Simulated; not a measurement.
# Au2InLu, a composed functional: a self-consistent calculation at fixed positions

Program: an electronic-structure code (development build), plane waves with its own PAW datasets. The cell is a known structure type with other elements put in, at an estimated volume, with no exact symmetry. It was generated, and needn't be a real material.

## Input

Lengths are in Å, energies in eV and positions fractional. Keys for the starting density, mixing and convergence are left out.

```yaml
crystal:
  lattice:
    - [-0.0117095, 3.40114906, 3.41491448]
    - [3.42024953, -0.02520364, 3.42840862]
    - [3.39759965, 3.3919953, -0.00255475]
  atoms:
    - { symbol: Au, position: [0.230572, 0.312179, 0.232023] }
    - { symbol: Au, position: [0.759232, 0.766844, 0.75707] }
    - { symbol: In, position: [0.97413, 0.032747, 0.976177] }
    - { symbol: Lu, position: [0.467981, 0.537673, 0.521879] }
kpoints:
  mp_grid: { grid: [5, 5, 5], shift: [0.0, 0.0, 0.0] }
magnetization:
  spin_polarized: false
scf:
  occupations: { method: fermi_dirac }
  lower_state_search: "off"
hamiltonian:
  pseudopotentials: { kind: paw }
  xc: { exchange: r2scan, correlation: pbesol }
basis:
  ecutwfc: 500
```

## Result

- Free energy: -46733.7301 eV per cell, -11683.4325 eV per atom (its zero depends on the PAW datasets)
- Energy extrapolated to zero smearing: -46733.7050 eV per cell
- Valence electrons: 76
- k-points at the start of the run: 63
- Spin: not polarised

Electrons near each atom are the smooth valence density's integral over a sphere (radii in Å: Au 1.40, In 1.40, Lu 1.40). The spheres may overlap, only waves up to 11 Å⁻¹ are summed, and the values aren't ionic charges.

| Atom | Electrons |
|---|---|
| Au 1 | 17.98 |
| Au 2 | 17.99 |
| In 3 | 11.53 |
| Lu 4 | 22.93 |

Long-wave Fourier components of the smooth valence density, as its integral over the cell times exp(-iG·r), in electrons:

| h k l | d, Å | Re | Im |
|---|---|---|---|
| 0 1 0 | 3.968 | -14.0 | 3.72 |
| 1 0 0 | 3.947 | -7.55 | -2.36 |
| 0 0 1 | 3.933 | -8.06 | 4.16 |
| 1 1 1 | 3.929 | -10.9 | 4.50 |
| 1 1 0 | 3.423 | 1.34 | 4.61 |
| 0 1 1 | 3.415 | 0.07 | -1.70 |
| 1 0 1 | 3.409 | 0.70 | 2.05 |
| 1 -1 0 | 2.425 | 36.6 | 13.5 |
| 1 2 1 | 2.421 | 36.5 | -14.3 |
| 0 1 -1 | 2.421 | 38.0 | -8.68 |
| 1 0 -1 | 2.414 | 38.6 | 4.92 |
| 2 1 1 | 2.410 | 38.8 | -0.76 |
| 1 1 2 | 2.401 | 38.0 | -5.68 |
| 1 2 0 | 2.069 | -5.13 | 0.97 |

This state isn't known to be the ground state.
